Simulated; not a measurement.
# TlAlF4, a composed functional: a self-consistent calculation at fixed positions

Program: an electronic-structure code (development build), plane waves with its own PAW datasets. The cell is strained, with displaced atoms. It was generated, and needn't be a real material.

## Input

Lengths are in Å, energies in eV and positions fractional. Keys for the starting density, mixing and convergence are left out.

```yaml
crystal:
  lattice:
    - [3.673264, 0.019392, 0.008672]
    - [0.019392, 3.692927, -0.00179]
    - [0.015301, -0.003159, 6.473308]
  atoms:
    - { symbol: Tl, position: [0.055083, 0.944697, 0.99007] }
    - { symbol: Al, position: [0.47549, 0.467416, 0.46522] }
    - { symbol: F, position: [0.468625, 0.979219, 0.50043] }
    - { symbol: F, position: [0.974193, 0.493072, 0.489557] }
    - { symbol: F, position: [0.535694, 0.51423, 0.208415] }
    - { symbol: F, position: [0.522247, 0.510517, 0.805992] }
kpoints:
  mp_grid: { grid: [3, 3, 2], shift: [0, 0, 0] }
magnetization:
  spin_polarized: false
scf:
  occupations: { method: fermi_dirac }
hamiltonian:
  pseudopotentials: { kind: paw }
  xc: { exchange: pbesol, correlation: pbesol, exx: { coeff: 0.388 } }
basis:
  ecutwfc: 420
```

## Result

The hybrid ran on the mesh above. Its free energy and density were then corrected to a 5×5×3 mesh, by adding the change that a PBEsol run showed between the two meshes.

- Free energy: -15113.7807 eV per cell, -2518.9635 eV per atom (its zero depends on the PAW datasets)
- Valence electrons: 44
- k-points at the start of the run: 10
- Spin: not polarised

Electrons near each atom are the smooth valence density's integral over a sphere (radii in Å: Tl 1.40, Al 1.40, F 0.96). The spheres may overlap, only waves up to 11 Å⁻¹ are summed, and the values aren't ionic charges.

| Atom | Electrons |
|---|---|
| Tl 1 | 11.10 |
| Al 2 | 4.07 |
| F 3 | 6.83 |
| F 4 | 6.84 |
| F 5 | 6.82 |
| F 6 | 6.71 |

Long-wave Fourier components of the smooth valence density, as its integral over the cell times exp(-iG·r), in electrons:

| h k l | d, Å | Re | Im |
|---|---|---|---|
| 0 0 1 | 6.473 | -0.13 | -0.28 |
| 0 1 0 | 3.693 | -5.02 | 4.11 |
| 1 0 0 | 3.673 | -4.78 | -0.90 |
| 0 0 2 | 3.237 | 9.82 | 2.74 |
| 0 1 -1 | 3.209 | 4.03 | 1.28 |
| 0 1 1 | 3.206 | 3.92 | 3.38 |
| 1 0 1 | 3.201 | 4.63 | -1.44 |
| 1 0 -1 | 3.188 | 3.25 | -1.83 |
| 1 1 0 | 2.618 | 6.14 | -5.25 |
| 1 -1 0 | 2.591 | 4.67 | -5.73 |
| 0 1 -2 | 2.435 | 13.1 | 2.44 |
| 1 0 2 | 2.434 | 13.0 | -3.04 |
| 0 1 2 | 2.433 | 12.7 | 0.70 |
| 1 1 1 | 2.429 | 16.9 | 2.36 |

This state isn't known to be the ground state.
